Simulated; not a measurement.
# Ni2Si2Pr, PBE: a self-consistent calculation at fixed positions

Program: an electronic-structure code (development build), plane waves with its own PAW datasets. The cell is a known structure type with other elements put in, then strained and with its atoms displaced. It was generated, and needn't be a real material.

## Input

Lengths are in Å, energies in eV and positions fractional. Keys for the starting density, mixing and convergence are left out.

```yaml
crystal:
  lattice:
    - [0.015101, 4.100388, -0.011416]
    - [4.115732, 0.015101, -0.020929]
    - [2.090858, 2.071623, -4.957392]
  atoms:
    - { symbol: Ni, position: [0.746397, 0.255656, 0.511787] }
    - { symbol: Ni, position: [0.285489, 0.790359, 0.465089] }
    - { symbol: Si, position: [0.392277, 0.346547, 0.267131] }
    - { symbol: Si, position: [0.601184, 0.681666, 0.746933] }
    - { symbol: Pr, position: [0.00431, 0.01932, 0.964608] }
kpoints:
  mp_grid: { grid: [5, 5, 4], shift: [0.5, 0.0, 0.0] }
magnetization:
  spin_polarized: false
scf:
  occupations: { method: gaussian, width: 0.1449 }
  lower_state_search: "off"
hamiltonian:
  pseudopotentials: { kind: paw }
  xc: pbe
basis:
  ecutwfc: 420
```

## Result

- Free energy: -19888.3344 eV per cell, -3977.6669 eV per atom (its zero depends on the PAW datasets)
- Energy extrapolated to zero smearing: -19888.2556 eV per cell
- Valence electrons: 57
- k-points at the start of the run: 51
- Spin: not polarised

Electrons near each atom are the smooth valence density's integral over a sphere (radii in Å: Ni 1.38, Si 1.40, Pr 1.40). The spheres may overlap, only waves up to 11 Å⁻¹ are summed, and the values aren't ionic charges.

| Atom | Electrons |
|---|---|
| Ni 1 | 17.86 |
| Ni 2 | 17.88 |
| Si 3 | 3.69 |
| Si 4 | 3.59 |
| Pr 5 | 10.43 |

Long-wave Fourier components of the smooth valence density, as its integral over the cell times exp(-iG·r), in electrons:

| h k l | d, Å | Re | Im |
|---|---|---|---|
| 0 0 1 | 4.941 | -23.1 | -0.26 |
| 0 1 1 | 3.813 | 5.46 | 1.10 |
| 1 0 1 | 3.795 | 4.51 | 1.52 |
| 0 1 0 | 3.785 | 8.83 | -1.20 |
| 1 0 0 | 3.780 | 0.81 | 0.11 |
| 1 1 1 | 2.915 | -19.2 | 4.78 |
| 1 -1 0 | 2.894 | -19.8 | -0.51 |
| 0 1 2 | 2.585 | 0.22 | 1.25 |
| 1 0 2 | 2.575 | 9.28 | 1.87 |
| 1 0 -1 | 2.561 | 11.5 | -2.15 |
| 0 1 -1 | 2.559 | -1.12 | -0.11 |
| 1 1 2 | 2.523 | 28.5 | -1.27 |
| 1 -1 -1 | 2.501 | 28.7 | -1.14 |
| 1 1 0 | 2.499 | 27.0 | -6.40 |

This state isn't known to be the ground state.
